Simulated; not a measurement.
# Ca2Al2F8O4, PBE: a self-consistent calculation at fixed positions

Program: an electronic-structure code (development build), plane waves with its own PAW datasets. The cell is strained, with displaced atoms. It was generated, and needn't be a real material.

## Input

Lengths are in Å, energies in eV and positions fractional. Keys for the starting density, mixing and convergence are left out.

```yaml
crystal:
  lattice:
    - [4.948446, -0.040912, 0.002351]
    - [-2.393939, 6.482891, 0.046694]
    - [-0.575332, -1.610722, 6.783414]
  atoms:
    - { symbol: Ca, position: [0.344502, 0.389713, 0.225255] }
    - { symbol: Ca, position: [0.626055, 0.622429, 0.763745] }
    - { symbol: Al, position: [0.952246, 0.812944, 0.332281] }
    - { symbol: Al, position: [0.986795, 0.156478, 0.646109] }
    - { symbol: F, position: [0.239992, 0.698116, 0.300171] }
    - { symbol: F, position: [0.773837, 0.304281, 0.727516] }
    - { symbol: F, position: [0.221234, 0.025088, 0.212312] }
    - { symbol: F, position: [0.832524, 0.986339, 0.780226] }
    - { symbol: F, position: [0.755429, 0.689564, 0.123608] }
    - { symbol: F, position: [0.284727, 0.329276, 0.893833] }
    - { symbol: F, position: [0.206002, 0.365494, 0.530601] }
    - { symbol: F, position: [0.780191, 0.613148, 0.469268] }
    - { symbol: O, position: [0.800781, 0.250801, 0.145022] }
    - { symbol: O, position: [0.212813, 0.736287, 0.84263] }
    - { symbol: O, position: [0.236499, 0.009077, 0.574982] }
    - { symbol: O, position: [0.805691, 0.025878, 0.408003] }
kpoints:
  mp_grid: { grid: [4, 3, 3], shift: [0.0, 0.5, 0.0] }
magnetization:
  spin_polarized: false
scf:
  occupations: { method: gaussian, width: 0.047 }
  lower_state_search: "off"
hamiltonian:
  pseudopotentials: { kind: paw }
  xc: pbe
basis:
  ecutwfc: 420
```

## Result

- Free energy: -13447.2146 eV per cell, -840.4509 eV per atom (its zero depends on the PAW datasets)
- Energy extrapolated to zero smearing: -13447.1970 eV per cell
- Valence electrons: 106
- k-points at the start of the run: 19
- Spin: not polarised

Electrons near each atom are the smooth valence density's integral over a sphere (radii in Å: Ca 1.40, Al 1.40, F 0.96, O 0.95). The spheres may overlap, only waves up to 11 Å⁻¹ are summed, and the values aren't ionic charges.

| Atom | Electrons |
|---|---|
| Ca 1 | 8.45 |
| Ca 2 | 8.39 |
| Al 3 | 4.69 |
| Al 4 | 5.07 |
| F 5 | 6.70 |
| F 6 | 6.70 |
| F 7 | 6.62 |
| F 8 | 6.78 |
| F 9 | 6.83 |
| F 10 | 6.70 |
| F 11 | 6.76 |
| F 12 | 6.77 |
| O 13 | 5.14 |
| O 14 | 5.16 |
| O 15 | 5.38 |
| O 16 | 5.54 |

Long-wave Fourier components of the smooth valence density, as its integral over the cell times exp(-iG·r), in electrons:

| h k l | d, Å | Re | Im |
|---|---|---|---|
| 0 0 1 | 6.795 | -6.65 | -0.57 |
| 0 1 0 | 6.298 | -6.15 | -1.40 |
| 0 1 -1 | 5.243 | -6.06 | 0.17 |
| 1 -1 0 | 4.615 | 19.2 | 1.62 |
| 1 0 0 | 4.571 | 5.77 | -1.38 |
| 0 1 1 | 4.176 | 0.34 | -0.83 |
| 1 0 -1 | 4.102 | 4.83 | 0.69 |
| 1 -1 1 | 3.829 | -4.75 | 0.38 |
| 1 -1 -1 | 3.806 | 5.34 | -0.58 |
| 1 0 1 | 3.545 | -14.8 | -0.14 |
| 0 0 2 | 3.398 | -19.3 | 0.58 |
| 0 1 -2 | 3.318 | 7.04 | -1.18 |
| 1 -2 0 | 3.220 | -17.5 | -0.96 |
| 1 1 0 | 3.175 | 4.20 | -0.66 |

This state isn't known to be the ground state.
